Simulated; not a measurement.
# Ge4Gd2, PBE: a self-consistent calculation at fixed positions

Program: an electronic-structure code (development build), plane waves with its own PAW datasets. The cell is disordered. It was generated, and needn't be a real material.

## Input

Lengths are in Å, energies in eV and positions fractional. Keys for the starting density, mixing and convergence are left out.

```yaml
crystal:
  lattice:
    - [4.650262, 1.106974, -0.035281]
    - [-0.648546, 4.774037, 0.114798]
    - [-0.426898, 0.26868, 5.543766]
  atoms:
    - { symbol: Ge, position: [0.431712, 0.947947, 0.963982] }
    - { symbol: Ge, position: [0.186877, 0.468574, 0.757551] }
    - { symbol: Ge, position: [0.064208, 0.004475, 0.338016] }
    - { symbol: Ge, position: [0.985644, 0.028627, 0.758099] }
    - { symbol: Gd, position: [0.72069, 0.413253, 0.045579] }
    - { symbol: Gd, position: [0.59306, 0.748487, 0.508937] }
kpoints:
  mp_grid: { grid: [4, 4, 3], shift: [0.0, 0.0, 0.5] }
magnetization:
  spin_polarized: false
scf:
  occupations: { method: fermi_dirac }
  lower_state_search: "off"
hamiltonian:
  pseudopotentials: { kind: paw }
  xc: pbe
basis:
  ecutwfc: 420
```

## Result

- Free energy: -35830.4562 eV per cell, -5971.7427 eV per atom (its zero depends on the PAW datasets)
- Energy extrapolated to zero smearing: -35829.7191 eV per cell
- Valence electrons: 92
- k-points at the start of the run: 26
- Spin: not polarised

Electrons near each atom are the smooth valence density's integral over a sphere (radii in Å: Ge 1.40, Gd 1.40). The spheres may overlap, only waves up to 11 Å⁻¹ are summed, and the values aren't ionic charges.

| Atom | Electrons |
|---|---|
| Ge 1 | 13.17 |
| Ge 2 | 13.09 |
| Ge 3 | 13.07 |
| Ge 4 | 13.35 |
| Gd 5 | 16.08 |
| Gd 6 | 16.06 |

Long-wave Fourier components of the smooth valence density, as its integral over the cell times exp(-iG·r), in electrons:

| h k l | d, Å | Re | Im |
|---|---|---|---|
| 0 0 1 | 5.530 | 6.19 | 13.5 |
| 0 1 0 | 4.777 | 11.0 | 5.85 |
| 1 0 0 | 4.742 | 2.13 | 2.20 |
| 0 1 1 | 3.786 | -5.35 | -19.4 |
| 1 0 -1 | 3.750 | -15.4 | -1.89 |
| 1 1 0 | 3.557 | 7.99 | -22.8 |
| 1 0 1 | 3.466 | 3.07 | 6.31 |
| 0 1 -1 | 3.465 | -5.94 | -10.5 |
| 1 -1 0 | 3.202 | 9.31 | 6.85 |
| 1 1 1 | 3.001 | -9.57 | -9.88 |
| 1 1 -1 | 2.982 | 12.0 | 4.30 |
| 1 -1 -1 | 2.918 | -5.04 | -15.4 |
| 0 0 2 | 2.765 | 3.76 | 7.69 |
| 1 -1 1 | 2.644 | -37.6 | -15.7 |

This state isn't known to be the ground state.
